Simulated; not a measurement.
# O4N4Tl4, PBE with spin-orbit coupling: a self-consistent calculation at fixed positions

Program: an electronic-structure code (development build), plane waves with its own PAW datasets. The cell is a known structure type with other elements put in, then strained and with its atoms displaced. It was generated, and needn't be a real material.

## Input

Lengths are in Å, energies in eV and positions fractional. Keys for the starting density, mixing and convergence are left out.

```yaml
crystal:
  lattice:
    - [5.520251, 0.063262, 0.07263]
    - [0.064064, 5.623033, 0.009106]
    - [-0.949707, -0.002494, 5.806925]
  atoms:
    - { symbol: O, position: [0.063849, 0.323299, 0.344558] }
    - { symbol: O, position: [0.935487, 0.828696, 0.150467] }
    - { symbol: O, position: [0.928165, 0.677307, 0.654861] }
    - { symbol: O, position: [0.063167, 0.169128, 0.84499] }
    - { symbol: "N", position: [0.448769, 0.755373, 0.479211] }
    - { symbol: "N", position: [0.554413, 0.252259, 0.021985] }
    - { symbol: "N", position: [0.561482, 0.235887, 0.518844] }
    - { symbol: "N", position: [0.447144, 0.740717, 0.975781] }
    - { symbol: Tl, position: [0.293716, 0.052404, 0.217269] }
    - { symbol: Tl, position: [0.710422, 0.548911, 0.283364] }
    - { symbol: Tl, position: [0.707923, 0.950878, 0.783642] }
    - { symbol: Tl, position: [0.284905, 0.4483, 0.718288] }
kpoints:
  mp_grid: { grid: [4, 3, 3], shift: [0.0, 0.5, 0.5] }
magnetization:
  noncollinear: true
  spin_orbit: true
scf:
  occupations: { method: gaussian, width: 0.0133 }
hamiltonian:
  pseudopotentials: { kind: paw_fr }
  xc: pbe
basis:
  ecutwfc: 420
```

## Result

- Free energy: -49700.1253 eV per cell, -4141.6771 eV per atom (its zero depends on the PAW datasets)
- Energy extrapolated to zero smearing: -49700.1240 eV per cell
- Valence electrons: 96
- k-points at the start of the run: 19
- Spin: spinor wavefunctions, with every site's spin moment under 0.01 μB

Electrons near each atom are the smooth valence density's integral over a sphere (radii in Å: O 0.95, N 1.02, Tl 1.40). The spheres may overlap, only waves up to 11 Å⁻¹ are summed, and the values aren't ionic charges.

| Atom | Electrons |
|---|---|
| O 1 | 5.45 |
| O 2 | 5.41 |
| O 3 | 5.45 |
| O 4 | 5.43 |
| N 5 | 4.43 |
| N 6 | 4.44 |
| N 7 | 4.43 |
| N 8 | 4.43 |
| Tl 9 | 11.30 |
| Tl 10 | 11.27 |
| Tl 11 | 11.33 |
| Tl 12 | 11.25 |

Long-wave Fourier components of the smooth valence density, as its integral over the cell times exp(-iG·r), in electrons:

| h k l | d, Å | Re | Im |
|---|---|---|---|
| 0 0 1 | 5.819 | 0.19 | 0.10 |
| 0 1 0 | 5.622 | 0.62 | -0.33 |
| 1 0 0 | 5.458 | -6.54 | 0.56 |
| 1 0 -1 | 4.313 | 0.01 | -0.64 |
| 0 1 1 | 4.049 | 11.0 | 0.24 |
| 0 1 -1 | 4.038 | 11.8 | -0.11 |
| 1 1 0 | 3.962 | -12.7 | -0.02 |
| 1 -1 0 | 3.872 | 11.8 | 0.28 |
| 1 0 1 | 3.715 | -0.02 | 0.03 |
| 1 1 -1 | 3.449 | 28.6 | 0.54 |
| 1 -1 -1 | 3.396 | 28.6 | -0.21 |
| 1 1 1 | 3.125 | -19.2 | 0.24 |
| 1 -1 1 | 3.075 | -19.1 | 0.05 |
| 0 0 2 | 2.909 | -18.1 | 0.26 |

A later search on this cell and these settings reached a state 87 meV per atom lower, so the state above isn't the ground state.
